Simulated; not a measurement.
# Ni2O2, r2SCAN: a self-consistent calculation at fixed positions

Program: an electronic-structure code (development build), plane waves with its own PAW datasets. The cell is a known structure type with other elements put in, at an estimated volume. It was generated, and needn't be a real material.

## Input

Lengths are in Å, energies in eV and positions fractional. Keys for the starting density, mixing and convergence are left out.

```yaml
crystal:
  lattice:
    - [4.18126197, 2.09063098, 2.09063098]
    - [2.09063098, 4.18126197, 2.09063098]
    - [2.09063098, 2.09063098, 4.18126197]
  atoms:
    - { symbol: Ni, position: [0.0, 0.0, 0.0], spin: 2.0 }
    - { symbol: Ni, position: [0.5, 0.5, 0.5], spin: -2.0 }
    - { symbol: O, position: [0.25, 0.25, 0.25] }
    - { symbol: O, position: [0.75, 0.75, 0.75] }
kpoints:
  mp_grid: { grid: [7, 7, 7], shift: [0.0, 0.0, 0.0] }
magnetization:
  spin_polarized: true
scf:
  occupations: { method: fermi_dirac, width: 0.0685 }
hamiltonian:
  pseudopotentials: { kind: paw }
  xc: r2scan
basis:
  ecutwfc: 500
```

## Result

- Free energy: -12827.2116 eV per cell, -3206.8029 eV per atom (its zero depends on the PAW datasets)
- Energy extrapolated to zero smearing: -12827.2116 eV per cell
- Valence electrons: 48
- k-points at the start of the run: 44
- Spin: collinear
- Total spin moment of the cell: about 0.0 μB

Electrons near each atom are the smooth valence density's integral over a sphere (radii in Å: Ni 1.38, O 0.95). The spheres may overlap, only waves up to 11 Å⁻¹ are summed, and the values aren't ionic charges. The spin moments are the program's own, from other spheres that don't overlap.

| Atom | Electrons | Spin moment, μB |
|---|---|---|
| Ni 1 | 17.64 | 1.58 |
| Ni 2 | 17.64 | -1.58 |
| O 3 | 5.74 | 0.00 |
| O 4 | 5.74 | 0.00 |

Long-wave Fourier components of the smooth valence density, as its integral over the cell times exp(-iG·r), in electrons:

| h k l | d, Å | Re | Im |
|---|---|---|---|
| 0 1 1 | 2.414 | 16.5 | 0.00 |
| 1 0 1 | 2.414 | 16.5 | 0.00 |
| 1 1 0 | 2.414 | 16.5 | 0.00 |
| 2 2 2 | 2.414 | 16.5 | 0.00 |
| 1 1 2 | 2.091 | 28.2 | 0.00 |
| 1 2 1 | 2.091 | 28.2 | 0.00 |
| 2 1 1 | 2.091 | 28.2 | 0.00 |
| 0 1 -1 | 1.478 | 19.0 | 0.00 |
| 1 0 -1 | 1.478 | 19.0 | 0.00 |
| 1 -1 0 | 1.478 | 19.0 | 0.00 |
| 2 3 3 | 1.478 | 19.0 | 0.00 |
| 3 2 3 | 1.478 | 19.0 | 0.00 |
| 3 3 2 | 1.478 | 19.0 | 0.00 |
| 0 0 2 | 1.261 | 10.1 | 0.00 |

This state isn't known to be the ground state.
